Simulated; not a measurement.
# LiAg2In, r2SCAN: a self-consistent calculation at fixed positions

Program: an electronic-structure code (development build), plane waves with its own PAW datasets. The cell is a known structure type with other elements put in, at an estimated volume, with no exact symmetry. It was generated, and needn't be a real material.

## Input

Lengths are in Å, energies in eV and positions fractional. Keys for the starting density, mixing and convergence are left out.

```yaml
crystal:
  lattice:
    - [-0.02642479, 3.31286423, 3.35115901]
    - [3.17004803, 0.09716269, 3.22757154]
    - [3.2030321, 3.22226083, 0.06417861]
  atoms:
    - { symbol: Li, position: [0.066866, 0.992493, 0.990422] }
    - { symbol: Ag, position: [0.339906, 0.186358, 0.24823] }
    - { symbol: Ag, position: [0.790772, 0.798707, 0.658273] }
    - { symbol: In, position: [0.467006, 0.573954, 0.542457] }
kpoints:
  mp_grid: { grid: [5, 5, 5], shift: [0.5, 0.0, 0.5] }
magnetization:
  spin_polarized: false
scf:
  occupations: { method: methfessel_paxton, width: 0.2516 }
  lower_state_search: "off"
hamiltonian:
  pseudopotentials: { kind: paw }
  xc: r2scan
basis:
  ecutwfc: 500
```

## Result

- Free energy: -21024.0266 eV per cell, -5256.0066 eV per atom (its zero depends on the PAW datasets)
- Energy extrapolated to zero smearing: -21024.0275 eV per cell
- Valence electrons: 54
- k-points at the start of the run: 63
- Spin: not polarised

Electrons near each atom are the smooth valence density's integral over a sphere (radii in Å: Li 1.40, Ag 1.40, In 1.40). The spheres may overlap, only waves up to 11 Å⁻¹ are summed, and the values aren't ionic charges.

| Atom | Electrons |
|---|---|
| Li 1 | 2.90 |
| Ag 2 | 18.39 |
| Ag 3 | 18.24 |
| In 4 | 11.89 |

Long-wave Fourier components of the smooth valence density, as the integral over the cell of the density times exp(-iG·r), in electrons:

| h k l | d, Å | Re | Im |
|---|---|---|---|
| 1 0 0 | 3.815 | -11.0 | -0.93 |
| 1 1 1 | 3.774 | -3.34 | 3.67 |
| 0 0 1 | 3.676 | -14.1 | 0.13 |
| 0 1 0 | 3.626 | 4.11 | 4.50 |
| 1 1 0 | 3.253 | -14.8 | 6.54 |
| 1 0 1 | 3.215 | -14.0 | 1.63 |
| 0 1 1 | 3.199 | -17.0 | -14.0 |
| 2 1 1 | 2.356 | 24.3 | -12.0 |
| 1 0 -1 | 2.302 | 21.4 | -10.8 |
| 1 1 2 | 2.271 | 23.2 | -0.33 |
| 1 -1 0 | 2.265 | 21.0 | -4.76 |
| 1 2 1 | 2.260 | 23.3 | -5.45 |
| 0 1 -1 | 2.223 | 21.7 | -4.82 |
| 2 1 0 | 1.998 | -4.23 | -0.29 |

This state isn't known to be the ground state.
